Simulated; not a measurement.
# Sb2Li2O6, PBE: a self-consistent calculation at fixed positions

Program: an electronic-structure code (development build), plane waves with its own PAW datasets. The cell is disordered. It was generated, and needn't be a real material.

## Input

Lengths are in Å, energies in eV and positions fractional. Keys for the starting density, mixing and convergence are left out.

```yaml
crystal:
  lattice:
    - [5.718852, 0.346832, 0.4954]
    - [-0.50968, 4.212271, 0.681289]
    - [0.173272, -0.621337, 4.718694]
  atoms:
    - { symbol: Sb, position: [0.107059, 0.254991, 0.65692] }
    - { symbol: Sb, position: [0.628762, 0.79551, 0.367267] }
    - { symbol: Li, position: [0.248497, 0.551459, 0.123454] }
    - { symbol: Li, position: [0.62367, 0.28577, 0.729535] }
    - { symbol: O, position: [0.731061, 0.798347, 0.828813] }
    - { symbol: O, position: [0.573674, 0.298301, 0.203541] }
    - { symbol: O, position: [0.305177, 0.053257, 0.250454] }
    - { symbol: O, position: [0.007798, 0.950836, 0.187506] }
    - { symbol: O, position: [0.287271, 0.779344, 0.686124] }
    - { symbol: O, position: [0.889763, 0.322936, 0.095501] }
kpoints:
  mp_grid: { grid: [3, 4, 4], shift: [0.5, 0.5, 0.5] }
magnetization:
  spin_polarized: false
scf:
  occupations: { method: fermi_dirac }
  lower_state_search: "off"
hamiltonian:
  pseudopotentials: { kind: paw }
  xc: pbe
basis:
  ecutwfc: 420
```

## Result

- Free energy: -16770.1707 eV per cell, -1677.0171 eV per atom (its zero depends on the PAW datasets)
- Energy extrapolated to zero smearing: -16770.0909 eV per cell
- Valence electrons: 72
- k-points at the start of the run: 24
- Spin: not polarised

Electrons near each atom are the smooth valence density's integral over a sphere (radii in Å: Sb 1.40, Li 1.40, O 0.95). The spheres may overlap, only waves up to 11 Å⁻¹ are summed, and the values aren't ionic charges.

| Atom | Electrons |
|---|---|
| Sb 1 | 12.81 |
| Sb 2 | 12.92 |
| Li 3 | 2.93 |
| Li 4 | 2.81 |
| O 5 | 5.45 |
| O 6 | 5.52 |
| O 7 | 5.51 |
| O 8 | 5.41 |
| O 9 | 5.52 |
| O 10 | 5.42 |

Long-wave Fourier components of the smooth valence density, as its integral over the cell times exp(-iG·r), in electrons:

| h k l | d, Å | Re | Im |
|---|---|---|---|
| 1 0 0 | 5.707 | 0.45 | 1.19 |
| 0 0 1 | 4.729 | -4.35 | -6.72 |
| 0 1 0 | 4.291 | 8.69 | -1.22 |
| 1 0 1 | 3.866 | 11.6 | 12.6 |
| 1 -1 0 | 3.512 | 7.89 | 9.62 |
| 1 0 -1 | 3.452 | -2.42 | -3.51 |
| 1 1 0 | 3.353 | -6.91 | -13.4 |
| 0 1 1 | 3.227 | -1.27 | -9.08 |
| 0 1 -1 | 3.131 | -4.42 | 1.20 |
| 1 -1 1 | 2.884 | -12.4 | -7.72 |
| 1 1 1 | 2.861 | 9.88 | 3.88 |
| 2 0 0 | 2.853 | -4.00 | -14.4 |
| 1 -1 -1 | 2.760 | 3.58 | -5.89 |
| 1 1 -1 | 2.625 | 5.47 | 8.11 |

This state isn't known to be the ground state.
